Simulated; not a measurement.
# P4Cu2Hf2, PBE: a self-consistent calculation at fixed positions

Program: an electronic-structure code (development build), plane waves with its own PAW datasets. The cell is a known structure type with other elements put in, then strained and with its atoms displaced. It was generated, and needn't be a real material.

## Input

Lengths are in Å, energies in eV and positions fractional. Keys for the starting density, mixing and convergence are left out.

```yaml
crystal:
  lattice:
    - [2.545062, 2.657022, -0.063858]
    - [2.608125, -2.719412, -0.108347]
    - [0.31556, -0.080655, -9.393354]
  atoms:
    - { symbol: P, position: [0.260597, 0.264034, 0.998517] }
    - { symbol: P, position: [0.746532, 0.778863, 0.997267] }
    - { symbol: Cu, position: [0.270159, 0.266909, 0.499478] }
    - { symbol: Cu, position: [0.718817, 0.723967, 0.50123] }
    - { symbol: Hf, position: [0.248205, 0.741306, 0.786402] }
    - { symbol: Hf, position: [0.772392, 0.243524, 0.226828] }
    - { symbol: P, position: [0.222562, 0.748254, 0.364248] }
    - { symbol: P, position: [0.742397, 0.294753, 0.639937] }
kpoints:
  mp_grid: { grid: [5, 5, 2], shift: [0.5, 0.5, 0.0] }
magnetization:
  spin_polarized: false
scf:
  occupations: { method: fermi_dirac }
  lower_state_search: "off"
hamiltonian:
  pseudopotentials: { kind: paw }
  xc: pbe
basis:
  ecutwfc: 420
```

## Result

- Free energy: -47719.1634 eV per cell, -5964.8954 eV per atom (its zero depends on the PAW datasets)
- Energy extrapolated to zero smearing: -47719.1254 eV per cell
- Valence electrons: 110
- k-points at the start of the run: 26
- Spin: not polarised

Electrons near each atom are the smooth valence density's integral over a sphere (radii in Å: P 1.39, Cu 1.40, Hf 1.40). The spheres may overlap, only waves up to 11 Å⁻¹ are summed, and the values aren't ionic charges.

| Atom | Electrons |
|---|---|
| P 1 | 4.61 |
| P 2 | 4.60 |
| Cu 3 | 19.24 |
| Cu 4 | 19.37 |
| Hf 5 | 23.87 |
| Hf 6 | 23.81 |
| P 7 | 5.01 |
| P 8 | 5.12 |

Long-wave Fourier components of the smooth valence density, as its integral over the cell times exp(-iG·r), in electrons:

| h k l | d, Å | Re | Im |
|---|---|---|---|
| 0 0 1 | 9.377 | -24.4 | -0.09 |
| 0 0 2 | 4.688 | -0.76 | 3.39 |
| 0 1 0 | 3.760 | -5.11 | -0.05 |
| 1 0 0 | 3.674 | -2.00 | -0.34 |
| 0 1 1 | 3.564 | -29.3 | -0.79 |
| 1 0 1 | 3.465 | 38.1 | -4.24 |
| 0 1 -1 | 3.420 | 38.1 | 3.82 |
| 1 0 -1 | 3.379 | -27.7 | 1.44 |
| 0 0 3 | 3.126 | -41.4 | 2.60 |
| 0 1 2 | 3.022 | -19.5 | 0.91 |
| 1 0 2 | 2.945 | 8.89 | -1.31 |
| 0 1 -2 | 2.851 | 11.6 | 1.11 |
| 1 0 -2 | 2.841 | -22.7 | -0.90 |
| 1 -1 0 | 2.687 | -4.19 | 3.39 |

This state isn't known to be the ground state.
